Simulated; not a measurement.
# PdI2Cs2Br4, a composed functional: a self-consistent calculation at fixed positions

Program: an electronic-structure code (development build), plane waves with its own PAW datasets. The cell is strained, with displaced atoms. It was generated, and needn't be a real material.

## Input

Lengths are in Å, energies in eV and positions fractional. Keys for the starting density, mixing and convergence are left out.

```yaml
crystal:
  lattice:
    - [-4.269773, 4.222002, 4.665148]
    - [4.25645, -4.134341, 4.570785]
    - [4.230408, 4.094976, -4.583234]
  atoms:
    - { symbol: Pd, position: [0.006275, 0.998639, 0.998722] }
    - { symbol: I, position: [0.365918, 0.373802, 0.026471] }
    - { symbol: I, position: [0.655152, 0.660872, 0.991037] }
    - { symbol: Cs, position: [0.763633, 0.252882, 0.488168] }
    - { symbol: Cs, position: [0.227754, 0.756506, 0.498381] }
    - { symbol: Br, position: [0.207336, 0.189412, 0.418481] }
    - { symbol: Br, position: [0.216101, 0.80369, 0.99977] }
    - { symbol: Br, position: [0.797913, 0.819691, 0.586113] }
    - { symbol: Br, position: [0.810153, 0.224074, 0.000353] }
kpoints:
  mp_grid: { grid: [3, 3, 3], shift: [0.5, 0.0, 0.0] }
magnetization:
  spin_polarized: false
scf:
  occupations: { method: fermi_dirac }
  lower_state_search: "off"
hamiltonian:
  pseudopotentials: { kind: paw }
  xc:
    exchange: { pbe: { weight: 1.0, kappa: 1.294, mu: 0.2749 } }
    correlation: pbe
basis:
  ecutwfc: 420
```

## Result

- Free energy: -44921.4506 eV per cell, -4991.2723 eV per atom (its zero depends on the PAW datasets)
- Energy extrapolated to zero smearing: -44921.4487 eV per cell
- Valence electrons: 98
- k-points at the start of the run: 14
- Spin: not polarised

Electrons near each atom are the smooth valence density's integral over a sphere (radii in Å: Pd 1.40, I 1.40, Cs 1.40, Br 1.40). The spheres may overlap, only waves up to 11 Å⁻¹ are summed, and the values aren't ionic charges.

| Atom | Electrons |
|---|---|
| Pd 1 | 17.28 |
| I 2 | 15.03 |
| I 3 | 15.02 |
| Cs 4 | 6.70 |
| Cs 5 | 6.70 |
| Br 6 | 6.11 |
| Br 7 | 6.14 |
| Br 8 | 6.13 |
| Br 9 | 6.10 |

Long-wave Fourier components of the smooth valence density, as its integral over the cell times exp(-iG·r), in electrons:

| h k l | d, Å | Re | Im |
|---|---|---|---|
| 1 0 -1 | 6.257 | 4.71 | -0.82 |
| 0 1 0 | 6.240 | 5.40 | 1.73 |
| 1 0 0 | 6.240 | 5.98 | 0.28 |
| 0 1 -1 | 6.121 | 4.87 | 0.55 |
| 1 -1 0 | 5.967 | 33.7 | -0.16 |
| 0 0 1 | 5.912 | 33.3 | -1.88 |
| 1 1 -1 | 4.617 | 13.9 | -0.90 |
| 1 -1 -1 | 4.243 | 34.0 | 1.58 |
| 1 -1 1 | 4.158 | 32.8 | 0.08 |
| 2 0 -1 | 3.680 | 14.4 | 0.51 |
| 1 1 0 | 3.660 | 17.7 | -0.47 |
| 0 2 -1 | 3.624 | 14.2 | 1.44 |
| 1 1 -2 | 3.618 | 11.1 | -1.79 |
| 2 -1 -1 | 3.523 | 0.23 | -1.05 |

This state isn't known to be the ground state.
